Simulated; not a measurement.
# Cl6Sc2Cs2, a composed functional: a self-consistent calculation at fixed positions

Program: an electronic-structure code (development build), plane waves with its own PAW datasets. The cell matches entry 4343633 of the Crystallography Open Database, at 1.002 times its volume per atom.

## Input

Lengths are in Å, energies in eV and positions fractional. Keys for the starting density, mixing and convergence are left out.

```yaml
crystal:
  lattice:
    - [7.354843, 0.0, 0.0]
    - [-3.677421, 6.369484, 0.0]
    - [0.0, 0.0, 6.048983]
  atoms:
    - { symbol: Cl, position: [0.1611, 0.8389, 0.25] }
    - { symbol: Cl, position: [0.3222, 0.1611, 0.75] }
    - { symbol: Cl, position: [0.1611, 0.3222, 0.25] }
    - { symbol: Cl, position: [0.8389, 0.1611, 0.75] }
    - { symbol: Cl, position: [0.6778, 0.8389, 0.25] }
    - { symbol: Cl, position: [0.8389, 0.6778, 0.75] }
    - { symbol: Sc, position: [0.0, 0.0, 0.0] }
    - { symbol: Sc, position: [0.0, 0.0, 0.5] }
    - { symbol: Cs, position: [0.3333, 0.6667, 0.75] }
    - { symbol: Cs, position: [0.6666, 0.3333, 0.25] }
kpoints:
  mp_grid: { grid: [3, 3, 3], shift: [0.0, 0.0, 0.0] }
magnetization:
  spin_polarized: false
scf:
  occupations: { method: fermi_dirac }
  lower_state_search: "off"
hamiltonian:
  pseudopotentials: { kind: paw }
  xc: { exchange: { rpbe: 0.24, pbe: 0.76 }, correlation: pbe }
basis:
  ecutwfc: 420
```

## Result

- Free energy: -22122.0097 eV per cell, -2212.2010 eV per atom (its zero depends on the PAW datasets)
- Energy extrapolated to zero smearing: -22121.9555 eV per cell
- Valence electrons: 82
- k-points at the start of the run: 8
- Spin: not polarised

Electrons near each atom are the smooth valence density's integral over a sphere (radii in Å: Cl 1.28, Sc 1.40, Cs 1.40). The spheres may overlap, only waves up to 11 Å⁻¹ are summed, and the values aren't ionic charges.

| Atom | Electrons |
|---|---|
| Cl 1 | 6.28 |
| Cl 2 | 6.28 |
| Cl 3 | 6.28 |
| Cl 4 | 6.28 |
| Cl 5 | 6.28 |
| Cl 6 | 6.28 |
| Sc 7 | 9.75 |
| Sc 8 | 9.75 |
| Cs 9 | 6.69 |
| Cs 10 | 6.69 |

Long-wave Fourier components of the smooth valence density, as its integral over the cell times exp(-iG·r), in electrons:

| h k l | d, Å | Re | Im |
|---|---|---|---|
| 0 1 0 | 6.370 | 19.6 | 0.00 |
| 1 0 0 | 6.370 | 19.6 | 0.00 |
| 1 -1 0 | 6.370 | 19.6 | 0.00 |
| 0 1 1 | 4.386 | -0.70 | 0.00 |
| 0 1 -1 | 4.386 | 0.70 | 0.00 |
| 1 0 1 | 4.386 | 0.70 | 0.00 |
| 1 0 -1 | 4.386 | -0.70 | 0.00 |
| 1 -1 1 | 4.386 | -0.70 | 0.00 |
| 1 -1 -1 | 4.386 | 0.70 | 0.00 |
| 1 1 0 | 3.677 | 14.4 | 0.00 |
| 1 -2 0 | 3.677 | 14.4 | 0.00 |
| 2 -1 0 | 3.677 | 14.4 | 0.01 |
| 0 2 0 | 3.185 | -1.26 | 0.00 |
| 2 0 0 | 3.185 | -1.26 | 0.00 |

This state isn't known to be the ground state.
